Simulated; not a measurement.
# Te3KCa, PBE: a self-consistent calculation at fixed positions

Program: an electronic-structure code (development build), plane waves with its own PAW datasets. The cell is a known structure type with other elements put in, at an estimated volume. It was generated, and needn't be a real material.

## Input

Lengths are in Å, energies in eV and positions fractional. Keys for the starting density, mixing and convergence are left out.

```yaml
crystal:
  lattice:
    - [5.267851, 0.0, 0.0]
    - [0.0, 5.267851, 0.0]
    - [0.0, 0.0, 5.267851]
  atoms:
    - { symbol: Te, position: [0.0, 0.5, 0.5] }
    - { symbol: Te, position: [0.5, 0.0, 0.5] }
    - { symbol: Te, position: [0.5, 0.5, 0.0] }
    - { symbol: K, position: [0.0, 0.0, 0.0] }
    - { symbol: Ca, position: [0.5, 0.5, 0.5] }
kpoints:
  mp_grid: { grid: [4, 4, 4], shift: [0.5, 0.5, 0.5] }
magnetization:
  spin_polarized: false
scf:
  occupations: { method: fermi_dirac, width: 0.0739 }
  lower_state_search: "off"
hamiltonian:
  pseudopotentials: { kind: paw }
  xc: pbe
basis:
  ecutwfc: 420
```

## Result

- Free energy: -24295.1142 eV per cell, -4859.0228 eV per atom (its zero depends on the PAW datasets)
- Energy extrapolated to zero smearing: -24295.0887 eV per cell
- Valence electrons: 67
- k-points at the start of the run: 4
- Spin: not polarised

Electrons near each atom are the smooth valence density's integral over a sphere (radii in Å: Te 1.40, K 1.40, Ca 1.40). The spheres may overlap, only waves up to 11 Å⁻¹ are summed, and the values aren't ionic charges.

| Atom | Electrons |
|---|---|
| Te 1 | 14.16 |
| Te 2 | 14.16 |
| Te 3 | 14.16 |
| K 4 | 7.82 |
| Ca 5 | 9.27 |

Long-wave Fourier components of the smooth valence density, as its integral over the cell times exp(-iG·r), in electrons:

| h k l | d, Å | Re | Im |
|---|---|---|---|
| 0 0 1 | 5.268 | -14.1 | 0.00 |
| 0 1 0 | 5.268 | -14.1 | 0.00 |
| 1 0 0 | 5.268 | -14.1 | 0.00 |
| 0 1 1 | 3.725 | 1.57 | 0.00 |
| 0 1 -1 | 3.725 | 1.57 | 0.00 |
| 1 0 1 | 3.725 | 1.57 | 0.00 |
| 1 0 -1 | 3.725 | 1.57 | 0.00 |
| 1 1 0 | 3.725 | 1.57 | 0.00 |
| 1 -1 0 | 3.725 | 1.57 | 0.00 |
| 1 1 1 | 3.041 | 27.8 | 0.00 |
| 1 1 -1 | 3.041 | 27.8 | 0.00 |
| 1 -1 1 | 3.041 | 27.8 | 0.00 |
| 1 -1 -1 | 3.041 | 27.8 | 0.00 |
| 0 0 2 | 2.634 | 34.3 | 0.00 |

This state isn't known to be the ground state.
